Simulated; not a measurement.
# F12K2Nb2, PBE: a self-consistent calculation at fixed positions

Program: an electronic-structure code (development build), plane waves with its own PAW datasets. The cell is disordered. It was generated, and needn't be a real material.

## Input

Lengths are in Å, energies in eV and positions fractional. Keys for the starting density, mixing and convergence are left out.

```yaml
crystal:
  lattice:
    - [6.681046, 0.223157, -0.020856]
    - [0.235716, 6.593667, -1.14132]
    - [0.536149, 0.235822, 6.690191]
  atoms:
    - { symbol: F, position: [0.202955, 0.689844, 0.965499] }
    - { symbol: F, position: [0.438173, 0.450667, 0.745006] }
    - { symbol: F, position: [0.233723, 0.358703, 0.572459] }
    - { symbol: F, position: [0.082344, 0.206368, 0.749209] }
    - { symbol: F, position: [0.670608, 0.285204, 0.805964] }
    - { symbol: F, position: [0.055385, 0.553204, 0.465882] }
    - { symbol: F, position: [0.793545, 0.482909, 0.652403] }
    - { symbol: F, position: [0.059826, 0.494671, 0.802944] }
    - { symbol: F, position: [0.981094, 0.098249, 0.500324] }
    - { symbol: F, position: [0.743621, 0.089385, 0.148938] }
    - { symbol: F, position: [0.247132, 0.647209, 0.655706] }
    - { symbol: F, position: [0.739868, 0.229327, 0.422675] }
    - { symbol: K, position: [0.245898, 0.167364, 0.142918] }
    - { symbol: K, position: [0.70259, 0.590415, 0.20739] }
    - { symbol: Nb, position: [0.434848, 0.988415, 0.605516] }
    - { symbol: Nb, position: [0.893532, 0.869596, 0.791627] }
kpoints:
  mp_grid: { grid: [3, 3, 3], shift: [0.0, 0.5, 0.5] }
magnetization:
  spin_polarized: false
scf:
  occupations: { method: fermi_dirac }
  lower_state_search: "off"
hamiltonian:
  pseudopotentials: { kind: paw }
  xc: pbe
basis:
  ecutwfc: 420
```

## Result

- Free energy: -21848.9582 eV per cell, -1365.5599 eV per atom (its zero depends on the PAW datasets)
- Energy extrapolated to zero smearing: -21848.5784 eV per cell
- Valence electrons: 128
- k-points at the start of the run: 14
- Spin: not polarised

Electrons near each atom are the smooth valence density's integral over a sphere (radii in Å: F 0.96, K 1.40, Nb 1.40). The spheres may overlap, only waves up to 11 Å⁻¹ are summed, and the values aren't ionic charges.

| Atom | Electrons |
|---|---|
| F 1 | 6.53 |
| F 2 | 6.45 |
| F 3 | 6.51 |
| F 4 | 6.53 |
| F 5 | 6.48 |
| F 6 | 6.51 |
| F 7 | 6.45 |
| F 8 | 6.49 |
| F 9 | 6.51 |
| F 10 | 6.53 |
| F 11 | 6.51 |
| F 12 | 6.48 |
| K 13 | 7.77 |
| K 14 | 7.76 |
| Nb 15 | 10.61 |
| Nb 16 | 10.49 |

Long-wave Fourier components of the smooth valence density, as its integral over the cell times exp(-iG·r), in electrons:

| h k l | d, Å | Re | Im |
|---|---|---|---|
| 1 0 0 | 6.643 | 16.0 | -1.66 |
| 0 0 1 | 6.631 | -16.9 | 35.2 |
| 0 1 0 | 6.616 | -8.89 | -15.4 |
| 0 1 -1 | 5.046 | 4.95 | 20.1 |
| 1 0 1 | 4.914 | 9.55 | 9.46 |
| 1 1 0 | 4.887 | 2.11 | 9.77 |
| 1 -1 0 | 4.511 | -9.48 | 4.23 |
| 1 0 -1 | 4.500 | -14.6 | -4.55 |
| 0 1 1 | 4.389 | 0.99 | -1.72 |
| 1 -1 1 | 4.030 | 5.69 | -8.32 |
| 1 1 -1 | 4.007 | 15.5 | 3.53 |
| 1 1 1 | 3.865 | -4.48 | 8.80 |
| 1 -1 -1 | 3.488 | 9.60 | -1.99 |
| 2 0 0 | 3.322 | -17.6 | -5.82 |

This state isn't known to be the ground state.
